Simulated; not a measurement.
# SiY, PBE: a self-consistent calculation at fixed positions

Program: an electronic-structure code (development build), plane waves with its own PAW datasets. The system is an isolated atom, molecule or cluster in a periodic box.

## Input

Lengths are in Å, energies in eV and positions fractional. Keys for the starting density, mixing and convergence are left out.

```yaml
crystal:
  lattice:
    - [10.002125, 0.0, 0.0]
    - [0.0, 7.546224, 0.0]
    - [0.0, 0.0, 9.182944]
  atoms:
    - { symbol: Si, position: [0.559435, 0.782004, 0.943419] }
    - { symbol: "Y", position: [0.311979, 0.064204, 0.980831] }
kpoints:
  mp_grid: { grid: [1, 1, 1], shift: [0.0, 0.0, 0.0] }
magnetization:
  spin_polarized: false
scf:
  occupations: { method: fermi_dirac }
  lower_state_search: "off"
hamiltonian:
  pseudopotentials: { kind: paw }
  xc: pbe
basis:
  ecutwfc: 420
```

## Result

- Free energy: -4477.4682 eV per cell, -2238.7341 eV per atom (its zero depends on the PAW datasets)
- Energy extrapolated to zero smearing: -4477.2658 eV per cell
- Valence electrons: 15
- k-points at the start of the run: 1
- Spin: not polarised

Electrons near each atom are the smooth valence density's integral over a sphere (radii in Å: Si 1.40, Y 1.40). The spheres may overlap, only waves up to 11 Å⁻¹ are summed, and the values aren't ionic charges.

| Atom | Electrons |
|---|---|
| Si 1 | 2.63 |
| Y 2 | 8.64 |

Long-wave Fourier components of the smooth valence density, as its integral over the cell times exp(-iG·r), in electrons:

| h k l | d, Å | Re | Im |
|---|---|---|---|
| 1 0 0 | 10.002 | -7.24 | -7.75 |
| 0 0 1 | 9.183 | 13.0 | 2.42 |
| 0 1 0 | 7.546 | 9.10 | -0.22 |
| 1 0 1 | 6.764 | -5.57 | -8.56 |
| 1 0 -1 | 6.764 | -6.79 | -5.67 |
| 1 1 0 | 6.024 | -7.62 | -8.45 |
| 1 -1 0 | 6.024 | 0.38 | -5.50 |
| 0 1 1 | 5.830 | 7.62 | 0.58 |
| 0 1 -1 | 5.830 | 8.79 | -1.70 |
| 1 1 1 | 5.037 | -5.41 | -8.60 |
| 1 1 -1 | 5.037 | -8.22 | -6.31 |
| 1 -1 1 | 5.037 | 0.41 | -5.26 |
| 1 -1 -1 | 5.037 | 0.22 | -5.47 |
| 2 0 0 | 5.001 | -3.63 | 3.91 |

This state isn't known to be the ground state.
